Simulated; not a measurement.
# Sb2Rb2Ta2, PBE: a self-consistent calculation at fixed positions

Program: an electronic-structure code (development build), plane waves with its own PAW datasets. The cell is a known structure type with other elements put in, then strained and with its atoms displaced. It was generated, and needn't be a real material.

## Input

Lengths are in Å, energies in eV and positions fractional. Keys for the starting density, mixing and convergence are left out.

```yaml
crystal:
  lattice:
    - [4.850902, -0.250186, -0.171581]
    - [-0.250186, 4.668239, -0.103747]
    - [-0.306858, -0.185542, 8.421432]
  atoms:
    - { symbol: Sb, position: [0.015423, 0.48201, 0.166671] }
    - { symbol: Sb, position: [0.54954, 0.023517, 0.859807] }
    - { symbol: Rb, position: [0.019115, 0.538402, 0.623325] }
    - { symbol: Rb, position: [0.499223, 0.008412, 0.336873] }
    - { symbol: Ta, position: [0.984673, 0.961056, 0.019631] }
    - { symbol: Ta, position: [0.495028, 0.525407, 0.034379] }
kpoints:
  mp_grid: { grid: [4, 4, 2], shift: [0.0, 0.0, 0.0] }
magnetization:
  spin_polarized: false
scf:
  occupations: { method: fermi_dirac }
  lower_state_search: "off"
hamiltonian:
  pseudopotentials: { kind: paw }
  xc: pbe
basis:
  ecutwfc: 420
```

## Result

- Free energy: -39365.5441 eV per cell, -6560.9240 eV per atom (its zero depends on the PAW datasets)
- Energy extrapolated to zero smearing: -39365.4461 eV per cell
- Valence electrons: 74
- k-points at the start of the run: 20
- Spin: not polarised

Electrons near each atom are the smooth valence density's integral over a sphere (radii in Å: Sb 1.40, Rb 1.40, Ta 1.40). The spheres may overlap, only waves up to 11 Å⁻¹ are summed, and the values aren't ionic charges.

| Atom | Electrons |
|---|---|
| Sb 1 | 13.53 |
| Sb 2 | 13.41 |
| Rb 3 | 7.46 |
| Rb 4 | 7.52 |
| Ta 5 | 11.33 |
| Ta 6 | 11.21 |

Long-wave Fourier components of the smooth valence density, as its integral over the cell times exp(-iG·r), in electrons:

| h k l | d, Å | Re | Im |
|---|---|---|---|
| 0 0 1 | 8.398 | 29.4 | -6.55 |
| 1 0 0 | 4.820 | 0.39 | 2.36 |
| 0 1 0 | 4.645 | -0.01 | 1.99 |
| 1 0 -1 | 4.324 | 0.89 | 11.0 |
| 0 0 2 | 4.199 | 6.22 | -5.24 |
| 0 1 -1 | 4.153 | 2.94 | -9.05 |
| 1 0 1 | 4.051 | -5.13 | -5.33 |
| 0 1 1 | 3.981 | 1.97 | 11.0 |
| 1 -1 0 | 3.540 | -14.5 | 3.23 |
| 1 0 -2 | 3.291 | 3.76 | 25.1 |
| 1 -1 -1 | 3.282 | 8.29 | 3.73 |
| 1 -1 1 | 3.242 | 9.85 | 1.96 |
| 0 1 -2 | 3.195 | -1.57 | -23.0 |
| 1 1 0 | 3.179 | -12.9 | 7.27 |

This state isn't known to be the ground state.
